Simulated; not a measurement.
# Cu2Sb2S4, HSE06: a self-consistent calculation at fixed positions

Program: an electronic-structure code (development build), plane waves with its own PAW datasets. The cell is a known structure type with other elements put in, at an estimated volume. It was generated, and needn't be a real material.

## Input

Lengths are in Å, energies in eV and positions fractional. Keys for the starting density, mixing and convergence are left out.

```yaml
crystal:
  lattice:
    - [0.0, 5.744273, 0.0]
    - [5.744273, 0.0, 0.0]
    - [2.872137, 2.872137, -5.624081]
  atoms:
    - { symbol: Cu, position: [0.0, 0.0, 0.0] }
    - { symbol: Cu, position: [0.75, 0.25, 0.5] }
    - { symbol: Sb, position: [0.5, 0.5, 0.0] }
    - { symbol: Sb, position: [0.25, 0.75, 0.5] }
    - { symbol: S, position: [0.375, 0.393, 0.75] }
    - { symbol: S, position: [0.607, 0.125, 0.25] }
    - { symbol: S, position: [0.875, 0.857, 0.75] }
    - { symbol: S, position: [0.143, 0.625, 0.25] }
kpoints:
  mp_grid: { grid: [2, 2, 2], shift: [0, 0, 0] }
magnetization:
  spin_polarized: false
scf:
  occupations: { method: fermi_dirac, width: 0.0116 }
hamiltonian:
  pseudopotentials: { kind: paw }
  xc: hse06
basis:
  ecutwfc: 420
```

## Result

The hybrid ran on the mesh above. Its free energy and density were then corrected to a 4×4×3 mesh, by adding the change that a PBE run showed between the two meshes.

- Free energy: -29834.0120 eV per cell, -3729.2515 eV per atom (its zero depends on the PAW datasets)
- Valence electrons: 92
- k-points at the start of the run: 4
- Spin: not polarised

Electrons near each atom are the smooth valence density's integral over a sphere (radii in Å: Cu 1.40, Sb 1.40, S 1.32). The spheres may overlap, only waves up to 11 Å⁻¹ are summed, and the values aren't ionic charges.

| Atom | Electrons |
|---|---|
| Cu 1 | 18.24 |
| Cu 2 | 18.24 |
| Sb 3 | 13.24 |
| Sb 4 | 13.24 |
| S 5 | 5.48 |
| S 6 | 5.48 |
| S 7 | 5.48 |
| S 8 | 5.48 |

Long-wave Fourier components of the smooth valence density, as the integral over the cell of the density times exp(-iG·r), in electrons:

| h k l | d, Å | Re | Im |
|---|---|---|---|
| 0 1 0 | 5.116 | 4.44 | -4.44 |
| 0 1 1 | 5.116 | 4.44 | 4.44 |
| 1 0 0 | 5.116 | 4.44 | 4.44 |
| 1 0 1 | 5.116 | 4.44 | -4.44 |
| 1 1 0 | 3.293 | 49.2 | 12.2 |
| 1 1 2 | 3.293 | 49.2 | -12.2 |
| 1 -1 1 | 3.293 | 49.2 | 12.2 |
| 1 -1 -1 | 3.293 | 49.2 | -12.2 |
| 0 1 2 | 3.140 | 6.27 | -6.27 |
| 0 1 -1 | 3.140 | 6.27 | 6.27 |
| 1 0 2 | 3.140 | 6.27 | 6.27 |
| 1 0 -1 | 3.140 | 6.27 | -6.27 |
| 0 2 1 | 2.872 | 36.2 | 0.00 |
| 2 0 1 | 2.872 | 36.2 | 0.00 |

This state isn't known to be the ground state.
